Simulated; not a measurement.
# Li4Se8Ga4, r2SCAN: a self-consistent calculation at fixed positions

Program: an electronic-structure code (development build), plane waves with its own PAW datasets. The cell matches entry 1531591 of the Crystallography Open Database, at 0.982 times its volume per atom.

## Input

Lengths are in Å, energies in eV and positions fractional. Keys for the starting density, mixing and convergence are left out.

```yaml
crystal:
  lattice:
    - [6.791167, 0.0, 0.0]
    - [0.0, 8.18777, 0.0]
    - [0.0, 0.0, 6.495942]
  atoms:
    - { symbol: Li, position: [0.41, 0.878, 0.118] }
    - { symbol: Li, position: [0.59, 0.122, 0.618] }
    - { symbol: Li, position: [0.09, 0.378, 0.618] }
    - { symbol: Li, position: [0.91, 0.622, 0.118] }
    - { symbol: Se, position: [0.9064, 0.6348, 0.5064] }
    - { symbol: Se, position: [0.0936, 0.3652, 0.0064] }
    - { symbol: Se, position: [0.5936, 0.1348, 0.0064] }
    - { symbol: Se, position: [0.4064, 0.8652, 0.5064] }
    - { symbol: Se, position: [0.0661, 0.8814, 0.9907] }
    - { symbol: Se, position: [0.9339, 0.1186, 0.4907] }
    - { symbol: Se, position: [0.4339, 0.3814, 0.4907] }
    - { symbol: Se, position: [0.5661, 0.6186, 0.9907] }
    - { symbol: Ga, position: [0.073, 0.8741, 0.6229] }
    - { symbol: Ga, position: [0.927, 0.1259, 0.1229] }
    - { symbol: Ga, position: [0.427, 0.3741, 0.1229] }
    - { symbol: Ga, position: [0.573, 0.6259, 0.6229] }
kpoints:
  mp_grid: { grid: [3, 3, 3], shift: [0.5, 0.5, 0.5] }
magnetization:
  spin_polarized: false
scf:
  occupations: { method: fermi_dirac, width: 0.0382 }
  lower_state_search: "off"
hamiltonian:
  pseudopotentials: { kind: paw }
  xc: r2scan
basis:
  ecutwfc: 500
```

## Result

- Free energy: -59823.4428 eV per cell, -3738.9652 eV per atom (its zero depends on the PAW datasets)
- Energy extrapolated to zero smearing: -59823.4428 eV per cell
- Valence electrons: 192
- k-points at the start of the run: 8
- Spin: not polarised

Electrons near each atom are the smooth valence density's integral over a sphere (radii in Å: Li 1.40, Se 1.40, Ga 1.40). The spheres may overlap, only waves up to 11 Å⁻¹ are summed, and the values aren't ionic charges.

| Atom | Electrons |
|---|---|
| Li 1 | 2.82 |
| Li 2 | 2.82 |
| Li 3 | 2.82 |
| Li 4 | 2.82 |
| Se 5 | 15.16 |
| Se 6 | 15.16 |
| Se 7 | 15.16 |
| Se 8 | 15.16 |
| Se 9 | 15.17 |
| Se 10 | 15.17 |
| Se 11 | 15.17 |
| Se 12 | 15.17 |
| Ga 13 | 12.18 |
| Ga 14 | 12.18 |
| Ga 15 | 12.18 |
| Ga 16 | 12.18 |

Long-wave Fourier components of the smooth valence density, as its integral over the cell times exp(-iG·r), in electrons:

| h k l | d, Å | Re | Im |
|---|---|---|---|
| 1 1 0 | 5.227 | 29.1 | 0.00 |
| 1 -1 0 | 5.227 | 29.1 | 0.00 |
| 0 1 1 | 5.089 | -21.4 | -21.7 |
| 0 1 -1 | 5.089 | 21.4 | -21.7 |
| 0 2 0 | 4.094 | -2.34 | 0.00 |
| 1 1 1 | 4.072 | 8.43 | 10.3 |
| 1 1 -1 | 4.072 | -8.43 | 10.3 |
| 1 -1 1 | 4.072 | 8.43 | 10.3 |
| 1 -1 -1 | 4.072 | -8.43 | 10.3 |
| 1 2 0 | 3.506 | 67.2 | 0.00 |
| 1 -2 0 | 3.506 | -67.2 | 0.00 |
| 2 0 0 | 3.396 | 76.5 | 0.00 |
| 0 0 2 | 3.248 | 93.2 | -43.5 |
| 2 1 0 | 3.137 | 7.14 | 0.00 |

This state isn't known to be the ground state.
